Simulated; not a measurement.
# Sm2Pt5, PBE: a self-consistent calculation at fixed positions

Program: an electronic-structure code (development build), plane waves with its own PAW datasets. The cell is a crystal's, with a point defect. It was generated, and needn't be a real material.

## Input

Lengths are in Å, energies in eV and positions fractional. Keys for the starting density, mixing and convergence are left out.

```yaml
crystal:
  lattice:
    - [7.851525, -0.07985, -0.007316]
    - [-0.039925, 3.908105, -0.009485]
    - [-0.003658, -0.009485, 3.912792]
  atoms:
    - { symbol: Sm, position: [0.008495, 0.005349, 0.976654] }
    - { symbol: Sm, position: [0.530659, 0.003842, 0.972944] }
    - { symbol: Pt, position: [0.975037, 0.485511, 0.505725] }
    - { symbol: Pt, position: [0.510552, 0.494676, 0.497625] }
    - { symbol: Pt, position: [0.241868, 0.984932, 0.505775] }
    - { symbol: Pt, position: [0.762117, 0.988324, 0.510039] }
    - { symbol: Pt, position: [0.245841, 0.508391, 0.012686] }
kpoints:
  mp_grid: { grid: [3, 5, 5], shift: [0.0, 0.0, 0.5] }
magnetization:
  spin_polarized: false
scf:
  occupations: { method: fermi_dirac }
  lower_state_search: "off"
hamiltonian:
  pseudopotentials: { kind: paw }
  xc: pbe
basis:
  ecutwfc: 420
```

## Result

- Free energy: -79098.8926 eV per cell, -11299.8418 eV per atom (its zero depends on the PAW datasets)
- Energy extrapolated to zero smearing: -79098.1651 eV per cell
- Valence electrons: 122
- k-points at the start of the run: 38
- Spin: not polarised

Electrons near each atom are the smooth valence density's integral over a sphere (radii in Å: Sm 1.40, Pt 1.40). The spheres may overlap, only waves up to 11 Å⁻¹ are summed, and the values aren't ionic charges.

| Atom | Electrons |
|---|---|
| Sm 1 | 14.34 |
| Sm 2 | 14.14 |
| Pt 3 | 17.28 |
| Pt 4 | 17.17 |
| Pt 5 | 17.23 |
| Pt 6 | 17.34 |
| Pt 7 | 17.22 |

Long-wave Fourier components of the smooth valence density, as its integral over the cell times exp(-iG·r), in electrons:

| h k l | d, Å | Re | Im |
|---|---|---|---|
| 1 0 0 | 7.850 | 2.64 | -11.0 |
| 2 0 0 | 3.925 | 7.06 | -2.97 |
| 0 0 1 | 3.913 | -18.3 | 4.00 |
| 0 1 0 | 3.908 | 8.32 | 0.63 |
| 1 -1 0 | 3.527 | 0.45 | 11.6 |
| 1 0 -1 | 3.505 | 0.74 | -14.2 |
| 1 0 1 | 3.499 | -2.49 | -13.2 |
| 1 1 0 | 3.470 | 2.72 | 10.1 |
| 2 -1 0 | 2.798 | -14.2 | -0.76 |
| 2 0 -1 | 2.774 | 5.09 | -9.02 |
| 0 1 -1 | 2.772 | 5.67 | -4.47 |
| 2 0 1 | 2.768 | 5.87 | -4.14 |
| 0 1 1 | 2.758 | 5.75 | 3.75 |
| 2 1 0 | 2.741 | -13.6 | -8.37 |

This state isn't known to be the ground state.
